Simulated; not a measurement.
# Se2Pd2Ge2, LDA: a self-consistent calculation at fixed positions

Program: an electronic-structure code (development build), plane waves with its own PAW datasets. The cell is a known structure type with other elements put in, at an estimated volume. It was generated, and needn't be a real material.

## Input

Lengths are in Å, energies in eV and positions fractional. Keys for the starting density, mixing and convergence are left out.

```yaml
crystal:
  lattice:
    - [4.25070533, 0.0, 0.0]
    - [0.0, 4.25070533, 0.0]
    - [0.0, 0.0, 7.26621338]
  atoms:
    - { symbol: Se, position: [0.0, 0.5, 0.168] }
    - { symbol: Se, position: [0.5, 0.0, 0.832] }
    - { symbol: Pd, position: [0.0, 0.0, 0.0], spin: 1, spin_axis: [0.95385, -0.27381, -0.12328] }
    - { symbol: Pd, position: [0.5, 0.5, 0.0], spin: 1, spin_axis: [0.19972, -0.9727, -0.11822] }
    - { symbol: Ge, position: [0.0, 0.5, 0.708] }
    - { symbol: Ge, position: [0.5, 0.0, 0.292] }
kpoints:
  mp_grid: { grid: [4, 4, 3], shift: [0.5, 0.5, 0.5] }
magnetization:
  noncollinear: true
  spin_orbit: false
scf:
  occupations: { method: fermi_dirac, width: 0.0129 }
hamiltonian:
  pseudopotentials: { kind: paw }
  xc: lda
basis:
  ecutwfc: 420
```

## Result

- Free energy: -32885.6705 eV per cell, -5480.9451 eV per atom (its zero depends on the PAW datasets)
- Energy extrapolated to zero smearing: -32885.6678 eV per cell
- Valence electrons: 96
- k-points at the start of the run: 6
- Spin: spinor wavefunctions, with every site's spin moment under 0.01 μB

Electrons near each atom are the smooth valence density's integral over a sphere (radii in Å: Se 1.40, Pd 1.40, Ge 1.40). The spheres may overlap, only waves up to 11 Å⁻¹ are summed, and the values aren't ionic charges.

| Atom | Electrons |
|---|---|
| Se 1 | 15.28 |
| Se 2 | 15.28 |
| Pd 3 | 17.59 |
| Pd 4 | 17.59 |
| Ge 5 | 12.45 |
| Ge 6 | 12.45 |

Long-wave Fourier components of the smooth valence density, as its integral over the cell times exp(-iG·r), in electrons:

| h k l | d, Å | Re | Im |
|---|---|---|---|
| 0 0 1 | 7.266 | 41.0 | 0.00 |
| 0 1 1 | 3.669 | 0.00 | 0.72 |
| 0 1 -1 | 3.669 | 0.00 | -0.72 |
| 1 0 1 | 3.669 | 0.00 | -0.72 |
| 1 0 -1 | 3.669 | 0.00 | 0.72 |
| 0 0 2 | 3.633 | -4.28 | 0.00 |
| 1 1 0 | 3.006 | -17.6 | 0.00 |
| 1 -1 0 | 3.006 | -17.6 | 0.00 |
| 1 1 1 | 2.777 | 16.5 | 0.00 |
| 1 1 -1 | 2.777 | 16.5 | 0.00 |
| 1 -1 1 | 2.777 | 16.5 | 0.00 |
| 1 -1 -1 | 2.777 | 16.5 | 0.00 |
| 0 1 2 | 2.762 | 0.00 | 26.6 |
| 0 1 -2 | 2.762 | 0.00 | -26.6 |

This state isn't known to be the ground state.
